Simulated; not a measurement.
# P3Ag3Y3, PBE: a self-consistent calculation at fixed positions

Program: an electronic-structure code (development build), plane waves with its own PAW datasets. The cell is a known structure type with other elements put in, then strained and with its atoms displaced. It was generated, and needn't be a real material.

## Input

Lengths are in Å, energies in eV and positions fractional. Keys for the starting density, mixing and convergence are left out.

```yaml
crystal:
  lattice:
    - [7.010471, -0.08397, -0.010651]
    - [-3.577956, 6.161107, 0.058068]
    - [-0.00631, 0.036083, 4.335457]
  atoms:
    - { symbol: P, position: [0.330387, 0.689179, 0.055169] }
    - { symbol: P, position: [0.660615, 0.31935, 0.96981] }
    - { symbol: Ag, position: [0.275224, 0.990042, 0.968896] }
    - { symbol: Ag, position: [0.746152, 0.753716, 0.99358] }
    - { symbol: Ag, position: [0.970294, 0.230976, 0.0754] }
    - { symbol: "Y", position: [0.592278, 0.987224, 0.489271] }
    - { symbol: "Y", position: [0.397666, 0.41962, 0.468151] }
    - { symbol: "Y", position: [0.998277, 0.559077, 0.538485] }
    - { symbol: P, position: [0.061671, 0.060818, 0.501683] }
kpoints:
  mp_grid: { grid: [3, 3, 4], shift: [0.5, 0.5, 0.0] }
magnetization:
  spin_polarized: false
scf:
  occupations: { method: fermi_dirac }
  lower_state_search: "off"
hamiltonian:
  pseudopotentials: { kind: paw }
  xc: pbe
basis:
  ecutwfc: 420
```

## Result

- Free energy: -36589.9775 eV per cell, -4065.5531 eV per atom (its zero depends on the PAW datasets)
- Energy extrapolated to zero smearing: -36589.8860 eV per cell
- Valence electrons: 105
- k-points at the start of the run: 19
- Spin: not polarised

Electrons near each atom are the smooth valence density's integral over a sphere (radii in Å: P 1.39, Ag 1.40, Y 1.40). The spheres may overlap, only waves up to 11 Å⁻¹ are summed, and the values aren't ionic charges.

| Atom | Electrons |
|---|---|
| P 1 | 4.65 |
| P 2 | 4.53 |
| Ag 3 | 18.22 |
| Ag 4 | 18.03 |
| Ag 5 | 18.22 |
| Y 6 | 8.91 |
| Y 7 | 9.02 |
| Y 8 | 8.86 |
| P 9 | 4.58 |

Long-wave Fourier components of the smooth valence density, as its integral over the cell times exp(-iG·r), in electrons:

| h k l | d, Å | Re | Im |
|---|---|---|---|
| 1 -1 0 | 6.145 | 5.04 | 4.30 |
| 0 1 0 | 6.117 | 12.8 | -0.57 |
| 1 0 0 | 6.020 | 7.63 | 1.40 |
| 0 0 1 | 4.335 | 25.4 | -4.10 |
| 0 1 1 | 3.565 | 9.22 | 5.11 |
| 1 -2 0 | 3.562 | -15.8 | -14.7 |
| 1 -1 -1 | 3.561 | -1.79 | -1.37 |
| 1 0 1 | 3.528 | 10.8 | 0.26 |
| 1 -1 1 | 3.524 | 20.4 | -4.53 |
| 0 1 -1 | 3.509 | 23.1 | 2.29 |
| 1 0 -1 | 3.508 | 7.50 | 7.63 |
| 2 -1 0 | 3.505 | -18.5 | 19.5 |
| 1 1 0 | 3.489 | -13.2 | -18.1 |
| 2 -2 0 | 3.073 | -0.33 | 4.82 |

This state isn't known to be the ground state.
